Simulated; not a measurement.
# Al4O8H4, a composed functional: a self-consistent calculation at fixed positions

Program: an electronic-structure code (development build), plane waves with its own PAW datasets. The cell matches entry 9010884 of the Crystallography Open Database, at 0.971 times its volume per atom.

## Input

Lengths are in Å, energies in eV and positions fractional. Keys for the starting density, mixing and convergence are left out.

```yaml
crystal:
  lattice:
    - [4.29223602, 0.0, 0.0]
    - [0.0, 9.2478626, 0.0]
    - [0.0, 0.0, 2.79218121]
  atoms:
    - { symbol: Al, position: [0.0451, 0.8563, 0.25] }
    - { symbol: Al, position: [0.9549, 0.1437, 0.75] }
    - { symbol: Al, position: [0.5451, 0.6437, 0.75] }
    - { symbol: Al, position: [0.4549, 0.3563, 0.25] }
    - { symbol: O, position: [0.708, 0.198, 0.25] }
    - { symbol: O, position: [0.292, 0.802, 0.75] }
    - { symbol: O, position: [0.208, 0.302, 0.75] }
    - { symbol: O, position: [0.792, 0.698, 0.25] }
    - { symbol: O, position: [0.201, 0.053, 0.25] }
    - { symbol: O, position: [0.799, 0.947, 0.75] }
    - { symbol: O, position: [0.701, 0.447, 0.75] }
    - { symbol: O, position: [0.299, 0.553, 0.25] }
    - { symbol: H, position: [0.39, 0.1, 0.25] }
    - { symbol: H, position: [0.61, 0.9, 0.75] }
    - { symbol: H, position: [0.89, 0.4, 0.75] }
    - { symbol: H, position: [0.11, 0.6, 0.25] }
kpoints:
  mp_grid: { grid: [4, 2, 6], shift: [0.0, 0.0, 0.5] }
magnetization:
  spin_polarized: false
scf:
  occupations: { method: fermi_dirac }
  lower_state_search: "off"
hamiltonian:
  pseudopotentials: { kind: paw }
  xc: { exchange: slater, correlation: pbe }
basis:
  ecutwfc: 420
```

## Result

- Free energy: -6456.8933 eV per cell, -403.5558 eV per atom (its zero depends on the PAW datasets)
- Energy extrapolated to zero smearing: -6456.8933 eV per cell
- Valence electrons: 64
- k-points at the start of the run: 18
- Spin: not polarised

Electrons near each atom are the smooth valence density's integral over a sphere (radii in Å: Al 1.40, O 0.95, H 0.66). The spheres may overlap, only waves up to 11 Å⁻¹ are summed, and the values aren't ionic charges.

| Atom | Electrons |
|---|---|
| Al 1 | 4.31 |
| Al 2 | 4.31 |
| Al 3 | 4.31 |
| Al 4 | 4.31 |
| O 5 | 5.86 |
| O 6 | 5.86 |
| O 7 | 5.86 |
| O 8 | 5.86 |
| O 9 | 6.02 |
| O 10 | 6.02 |
| O 11 | 6.02 |
| O 12 | 6.02 |
| H 13 | 1.20 |
| H 14 | 1.20 |
| H 15 | 1.20 |
| H 16 | 1.20 |

Long-wave Fourier components of the smooth valence density, as its integral over the cell times exp(-iG·r), in electrons:

| h k l | d, Å | Re | Im |
|---|---|---|---|
| 0 2 0 | 4.624 | -0.78 | 0.00 |
| 1 1 0 | 3.893 | 4.95 | 0.00 |
| 1 -1 0 | 3.893 | 4.95 | 0.00 |
| 1 2 0 | 3.146 | -0.63 | 0.00 |
| 1 -2 0 | 3.146 | 0.63 | 0.00 |
| 1 3 0 | 2.504 | 5.70 | 0.00 |
| 1 -3 0 | 2.504 | 5.70 | 0.00 |
| 0 2 1 | 2.390 | -19.6 | 0.00 |
| 0 2 -1 | 2.390 | 19.6 | 0.00 |
| 1 0 1 | 2.341 | -0.84 | 0.00 |
| 1 0 -1 | 2.341 | 0.84 | 0.00 |
| 0 4 0 | 2.312 | 5.73 | 0.00 |
| 1 1 1 | 2.269 | 2.84 | 0.00 |
| 1 1 -1 | 2.269 | -2.84 | 0.00 |

This state isn't known to be the ground state.
